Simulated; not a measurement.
# CF3H, a composed functional: a self-consistent calculation at fixed positions

Program: an electronic-structure code (development build), plane waves with its own PAW datasets. The system is an isolated atom, molecule or cluster in a periodic box.

## Input

Lengths are in Å, energies in eV and positions fractional. Keys for the starting density, mixing and convergence are left out.

```yaml
crystal:
  lattice:
    - [12.084689, 0.0, 0.0]
    - [0.0, 11.91437, 0.0]
    - [0.0, 0.0, 11.949529]
  atoms:
    - { symbol: C, position: [0.514954176, 0.470169101, 0.495297027] }
    - { symbol: F, position: [0.58365757, 0.46125037, 0.578948342] }
    - { symbol: F, position: [0.510215079, 0.577705849, 0.462374439] }
    - { symbol: H, position: [0.543288859, 0.422294151, 0.421051658] }
    - { symbol: F, position: [0.41634243, 0.434704128, 0.522511231] }
kpoints:
  mp_grid: { grid: [1, 1, 1], shift: [0.0, 0.0, 0.0] }
magnetization:
  spin_polarized: false
scf:
  occupations: { method: fermi_dirac }
  lower_state_search: "off"
hamiltonian:
  pseudopotentials: { kind: paw }
  xc: { exchange: r2scan, correlation: pbe }
basis:
  ecutwfc: 500
```

## Result

- Free energy: -2695.9029 eV per cell, -539.1806 eV per atom (its zero depends on the PAW datasets)
- Energy extrapolated to zero smearing: -2695.9029 eV per cell
- Valence electrons: 26
- k-points at the start of the run: 1
- Spin: not polarised

Electrons near each atom are the smooth valence density's integral over a sphere (radii in Å: C 1.06, F 0.96, H 0.66). The spheres may overlap, only waves up to 11 Å⁻¹ are summed, and the values aren't ionic charges.

| Atom | Electrons |
|---|---|
| C 1 | 6.02 |
| F 2 | 6.95 |
| F 3 | 6.91 |
| H 4 | 0.89 |
| F 5 | 6.95 |

Long-wave Fourier components of the smooth valence density, as its integral over the cell times exp(-iG·r), in electrons:

| h k l | d, Å | Re | Im |
|---|---|---|---|
| 1 0 0 | 12.085 | -23.5 | 1.02 |
| 0 0 1 | 11.950 | -24.2 | 2.14 |
| 0 1 0 | 11.914 | -23.7 | -2.26 |
| 1 0 1 | 8.497 | 21.0 | -2.12 |
| 1 0 -1 | 8.497 | 22.9 | 0.97 |
| 1 1 0 | 8.484 | 20.8 | 0.50 |
| 1 -1 0 | 8.484 | 21.9 | -2.69 |
| 0 1 1 | 8.437 | 23.7 | -0.14 |
| 0 1 -1 | 8.437 | 20.3 | 4.18 |
| 1 1 1 | 6.918 | -19.8 | 1.06 |
| 1 1 -1 | 6.918 | -18.6 | -2.53 |
| 1 -1 1 | 6.918 | -18.1 | 3.48 |
| 1 -1 -1 | 6.918 | -23.1 | 0.67 |
| 2 0 0 | 6.042 | 17.0 | -1.88 |

This state isn't known to be the ground state.
